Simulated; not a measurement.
# SeO2Yb2, r2SCAN: a self-consistent calculation at fixed positions

Program: an electronic-structure code (development build), plane waves with its own PAW datasets. The cell matches entry 2310838 of the Crystallography Open Database, at 1.041 times its volume per atom.

## Input

Lengths are in Å, energies in eV and positions fractional. Keys for the starting density, mixing and convergence are left out.

```yaml
crystal:
  lattice:
    - [1.905908, 3.301128, 0.0]
    - [-1.905908, 3.301128, 0.0]
    - [0.0, 0.0, 6.787486]
  atoms:
    - { symbol: Se, position: [0.0, 0.0, 0.0] }
    - { symbol: O, position: [0.3333, 0.3334, 0.62] }
    - { symbol: O, position: [0.6667, 0.6666, 0.38] }
    - { symbol: Yb, position: [0.3333, 0.3334, 0.29] }
    - { symbol: Yb, position: [0.6667, 0.6666, 0.71] }
kpoints:
  mp_grid: { grid: [5, 5, 3], shift: [0.0, 0.0, 0.5] }
magnetization:
  spin_polarized: false
scf:
  occupations: { method: gaussian, width: 0.0116 }
  lower_state_search: "off"
hamiltonian:
  pseudopotentials: { kind: paw }
  xc: r2scan
basis:
  ecutwfc: 500
```

## Result

- Free energy: -34235.8846 eV per cell, -6847.1769 eV per atom (its zero depends on the PAW datasets)
- Energy extrapolated to zero smearing: -34235.8838 eV per cell
- Valence electrons: 76
- k-points at the start of the run: 24
- Spin: not polarised

Electrons near each atom are the smooth valence density's integral over a sphere (radii in Å: Se 1.40, O 0.95, Yb 1.40). The spheres may overlap, only waves up to 11 Å⁻¹ are summed, and the values aren't ionic charges.

| Atom | Electrons |
|---|---|
| Se 1 | 15.15 |
| O 2 | 5.72 |
| O 3 | 5.72 |
| Yb 4 | 22.08 |
| Yb 5 | 22.08 |

Long-wave Fourier components of the smooth valence density, as the integral over the cell of the density times exp(-iG·r), in electrons:

| h k l | d, Å | Re | Im |
|---|---|---|---|
| 0 0 1 | 6.787 | -4.49 | 0.00 |
| 0 0 2 | 3.394 | -18.3 | 0.00 |
| 0 1 0 | 3.301 | -10.6 | 0.00 |
| 1 0 0 | 3.301 | -10.6 | 0.00 |
| 1 1 0 | 3.301 | -10.6 | 0.00 |
| 0 1 1 | 2.969 | -3.64 | 0.00 |
| 0 1 -1 | 2.969 | 40.1 | 0.00 |
| 1 0 1 | 2.969 | -3.65 | 0.00 |
| 1 0 -1 | 2.969 | 40.1 | 0.00 |
| 1 1 1 | 2.969 | 40.1 | 0.00 |
| 1 1 -1 | 2.969 | -3.65 | 0.00 |
| 0 1 2 | 2.366 | 26.1 | 0.00 |
| 0 1 -2 | 2.366 | 15.9 | 0.00 |
| 1 0 2 | 2.366 | 26.1 | 0.00 |

This state isn't known to be the ground state.
